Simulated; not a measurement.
# Gd3Ag3Ge3, PBE: a self-consistent calculation at fixed positions

Program: an electronic-structure code (development build), plane waves with its own PAW datasets. The cell matches entry 1509361 of the Crystallography Open Database, at 1.018 times its volume per atom.

## Input

Lengths are in Å, energies in eV and positions fractional. Keys for the starting density, mixing and convergence are left out.

```yaml
crystal:
  lattice:
    - [7.207071, 0.0, 0.0]
    - [-3.603535, 6.241508, 0.0]
    - [0.0, 0.0, 4.258724]
  atoms:
    - { symbol: Gd, position: [0.41674, 0.0, 0.0] }
    - { symbol: Gd, position: [0.58326, 0.58326, 0.0] }
    - { symbol: Gd, position: [0.0, 0.41674, 0.0] }
    - { symbol: Ag, position: [0.75131, 0.0, 0.5] }
    - { symbol: Ag, position: [0.24869, 0.24869, 0.5] }
    - { symbol: Ag, position: [0.0, 0.75131, 0.5] }
    - { symbol: Ge, position: [0.6667, 0.3333, 0.5] }
    - { symbol: Ge, position: [0.3333, 0.6667, 0.5] }
    - { symbol: Ge, position: [0.0, 0.0, 0.0] }
kpoints:
  mp_grid: { grid: [3, 3, 4], shift: [0.0, 0.0, 0.0] }
magnetization:
  spin_polarized: false
scf:
  occupations: { method: fermi_dirac }
  lower_state_search: "off"
hamiltonian:
  pseudopotentials: { kind: paw }
  xc: pbe
basis:
  ecutwfc: 420
```

## Result

- Free energy: -63637.6648 eV per cell, -7070.8516 eV per atom (its zero depends on the PAW datasets)
- Energy extrapolated to zero smearing: -63636.3798 eV per cell
- Valence electrons: 153
- k-points at the start of the run: 12
- Spin: not polarised

Electrons near each atom are the smooth valence density's integral over a sphere (radii in Å: Gd 1.40, Ag 1.40, Ge 1.40). The spheres may overlap, only waves up to 11 Å⁻¹ are summed, and the values aren't ionic charges.

| Atom | Electrons |
|---|---|
| Gd 1 | 15.86 |
| Gd 2 | 15.86 |
| Gd 3 | 15.86 |
| Ag 4 | 18.08 |
| Ag 5 | 18.08 |
| Ag 6 | 18.08 |
| Ge 7 | 13.08 |
| Ge 8 | 13.08 |
| Ge 9 | 12.97 |

Long-wave Fourier components of the smooth valence density, as its integral over the cell times exp(-iG·r), in electrons:

| h k l | d, Å | Re | Im |
|---|---|---|---|
| 0 1 0 | 6.242 | 6.02 | 0.00 |
| 1 0 0 | 6.242 | 6.02 | 0.00 |
| 1 -1 0 | 6.242 | 6.01 | 0.00 |
| 0 0 1 | 4.259 | -17.4 | 0.00 |
| 1 1 0 | 3.603 | 3.30 | 5.58 |
| 1 -2 0 | 3.603 | 3.30 | 5.58 |
| 2 -1 0 | 3.603 | 3.30 | -5.58 |
| 0 1 1 | 3.518 | -1.80 | 0.00 |
| 0 1 -1 | 3.518 | -1.80 | 0.00 |
| 1 0 1 | 3.518 | -1.80 | 0.00 |
| 1 0 -1 | 3.518 | -1.80 | 0.00 |
| 1 -1 1 | 3.518 | -1.79 | 0.00 |
| 1 -1 -1 | 3.518 | -1.79 | 0.00 |
| 0 2 0 | 3.121 | 8.64 | 0.00 |

This state isn't known to be the ground state.
